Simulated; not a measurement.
# Pb2Tl4Hf2Se8, PBE: a self-consistent calculation at fixed positions

Program: an electronic-structure code (development build), plane waves with its own PAW datasets. The cell is a slab in vacuum. It was generated, and needn't be a real material.

## Input

Lengths are in Å, energies in eV and positions fractional. Keys for the starting density, mixing and convergence are left out.

```yaml
crystal:
  lattice:
    - [8.55423, 0.0, 0.0]
    - [-4.346877, -8.054428, 0.0]
    - [0.0, 0.0, 20.39792037]
  atoms:
    - { symbol: Pb, position: [0.595457, 0.969113, 0.37278923] }
    - { symbol: Pb, position: [0.298973, 0.828672, 0.54121466] }
    - { symbol: Tl, position: [0.103447, 0.459997, 0.3834664] }
    - { symbol: Tl, position: [0.607074, 0.463441, 0.37108271] }
    - { symbol: Tl, position: [0.783019, 0.330097, 0.52474562] }
    - { symbol: Tl, position: [0.256132, 0.305331, 0.54322578] }
    - { symbol: Hf, position: [0.116846, 0.981175, 0.3759158] }
    - { symbol: Hf, position: [0.788577, 0.82646, 0.53987149] }
    - { symbol: Se, position: [0.953461, 0.699587, 0.45332419] }
    - { symbol: Se, position: [0.074997, 0.948174, 0.61680702] }
    - { symbol: Se, position: [0.927559, 0.085723, 0.46015462] }
    - { symbol: Se, position: [0.665779, 0.562686, 0.62316096] }
    - { symbol: Se, position: [0.103489, 0.520431, 0.62891729] }
    - { symbol: Se, position: [0.385455, 0.104591, 0.44978423] }
    - { symbol: Se, position: [0.65259, 0.975586, 0.60782694] }
    - { symbol: Se, position: [0.477675, 0.659978, 0.47004054] }
kpoints:
  mp_grid: { grid: [3, 3, 1], shift: [0.5, 0.0, 0.0] }
magnetization:
  spin_polarized: false
scf:
  occupations: { method: fermi_dirac }
hamiltonian:
  pseudopotentials: { kind: paw }
  xc: pbe
basis:
  ecutwfc: 420
```

## Result

- Free energy: -144787.6700 eV per cell, -9049.2294 eV per atom (its zero depends on the PAW datasets)
- Energy extrapolated to zero smearing: -144787.4385 eV per cell
- Valence electrons: 260
- k-points at the start of the run: 5
- Spin: not polarised

Electrons near each atom are the smooth valence density's integral over a sphere (radii in Å: Pb 1.40, Tl 1.40, Hf 1.40, Se 1.40). The spheres may overlap, only waves up to 11 Å⁻¹ are summed, and the values aren't ionic charges.

| Atom | Electrons |
|---|---|
| Pb 1 | 11.84 |
| Pb 2 | 11.88 |
| Tl 3 | 11.11 |
| Tl 4 | 11.15 |
| Tl 5 | 11.13 |
| Tl 6 | 11.14 |
| Hf 7 | 23.75 |
| Hf 8 | 23.89 |
| Se 9 | 14.97 |
| Se 10 | 14.86 |
| Se 11 | 15.01 |
| Se 12 | 14.75 |
| Se 13 | 14.67 |
| Se 14 | 15.02 |
| Se 15 | 14.92 |
| Se 16 | 14.92 |

Long-wave Fourier components of the smooth valence density, as its integral over the cell times exp(-iG·r), in electrons:

| h k l | d, Å | Re | Im |
|---|---|---|---|
| 0 0 1 | 20.398 | -217 | -3.28 |
| 0 0 2 | 10.199 | 113 | 2.94 |
| 0 1 0 | 8.054 | 33.5 | 36.0 |
| 1 -1 0 | 7.582 | 32.0 | -8.01 |
| 1 0 0 | 7.528 | 22.4 | 10.7 |
| 0 1 1 | 7.492 | -41.7 | -44.3 |
| 0 1 -1 | 7.492 | -17.7 | -18.0 |
| 1 -1 1 | 7.107 | -39.8 | 2.64 |
| 1 -1 -1 | 7.107 | -16.6 | 6.11 |
| 1 0 1 | 7.062 | -30.6 | -9.27 |
| 1 0 -1 | 7.062 | -4.11 | -12.6 |
| 0 0 3 | 6.799 | -8.06 | 0.28 |
| 0 1 2 | 6.321 | 37.3 | 35.6 |
| 0 1 -2 | 6.321 | 1.65 | 2.68 |

This state isn't known to be the ground state.
